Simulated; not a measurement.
# B2Be2Ge, PBE: a self-consistent calculation at fixed positions

Program: an electronic-structure code (development build), plane waves with its own PAW datasets. The cell is a known structure type with other elements put in, then strained and with its atoms displaced. It was generated, and needn't be a real material.

## Input

Lengths are in Å, energies in eV and positions fractional. Keys for the starting density, mixing and convergence are left out.

```yaml
crystal:
  lattice:
    - [0.000771, 3.312369, -0.000358]
    - [3.307056, 0.000771, 0.00148]
    - [1.651973, 1.657039, -4.335365]
  atoms:
    - { symbol: B, position: [0.478382, 0.397974, 0.253157] }
    - { symbol: B, position: [0.725143, 0.690718, 0.716219] }
    - { symbol: Be, position: [0.751813, 0.269081, 0.471788] }
    - { symbol: Be, position: [0.306959, 0.759514, 0.472625] }
    - { symbol: Ge, position: [0.968806, 0.966241, 0.037086] }
kpoints:
  mp_grid: { grid: [6, 6, 4], shift: [0.0, 0.5, 0.0] }
magnetization:
  spin_polarized: false
scf:
  occupations: { method: fermi_dirac }
  lower_state_search: "off"
hamiltonian:
  pseudopotentials: { kind: paw }
  xc: pbe
basis:
  ecutwfc: 420
```

## Result

- Free energy: -4788.3194 eV per cell, -957.6639 eV per atom (its zero depends on the PAW datasets)
- Energy extrapolated to zero smearing: -4788.2978 eV per cell
- Valence electrons: 24
- k-points at the start of the run: 72
- Spin: not polarised

Electrons near each atom are the smooth valence density's integral over a sphere (radii in Å: B 1.15, Be 1.31, Ge 1.40). The spheres may overlap, only waves up to 11 Å⁻¹ are summed, and the values aren't ionic charges.

| Atom | Electrons |
|---|---|
| B 1 | 3.10 |
| B 2 | 2.77 |
| Be 3 | 2.97 |
| Be 4 | 2.79 |
| Ge 5 | 12.94 |

Long-wave Fourier components of the smooth valence density, as its integral over the cell times exp(-iG·r), in electrons:

| h k l | d, Å | Re | Im |
|---|---|---|---|
| 0 0 1 | 4.336 | 8.25 | -3.08 |
| 1 0 1 | 3.095 | 8.56 | 0.59 |
| 1 0 0 | 3.094 | 7.64 | 3.18 |
| 0 1 0 | 3.091 | 7.81 | 2.50 |
| 0 1 1 | 3.089 | 7.74 | 0.24 |
| 1 1 1 | 2.341 | 8.59 | 0.16 |
| 1 -1 0 | 2.340 | 9.17 | -0.71 |
| 1 0 2 | 2.178 | 8.51 | -2.72 |
| 1 0 -1 | 2.178 | 7.90 | 2.34 |
| 0 1 -1 | 2.177 | 8.16 | 2.82 |
| 0 1 2 | 2.175 | 8.66 | -2.07 |
| 0 0 2 | 2.168 | 6.02 | -3.59 |
| 1 1 0 | 2.060 | 7.01 | 3.12 |
| 1 -1 1 | 2.060 | 7.05 | -1.74 |

This state isn't known to be the ground state.
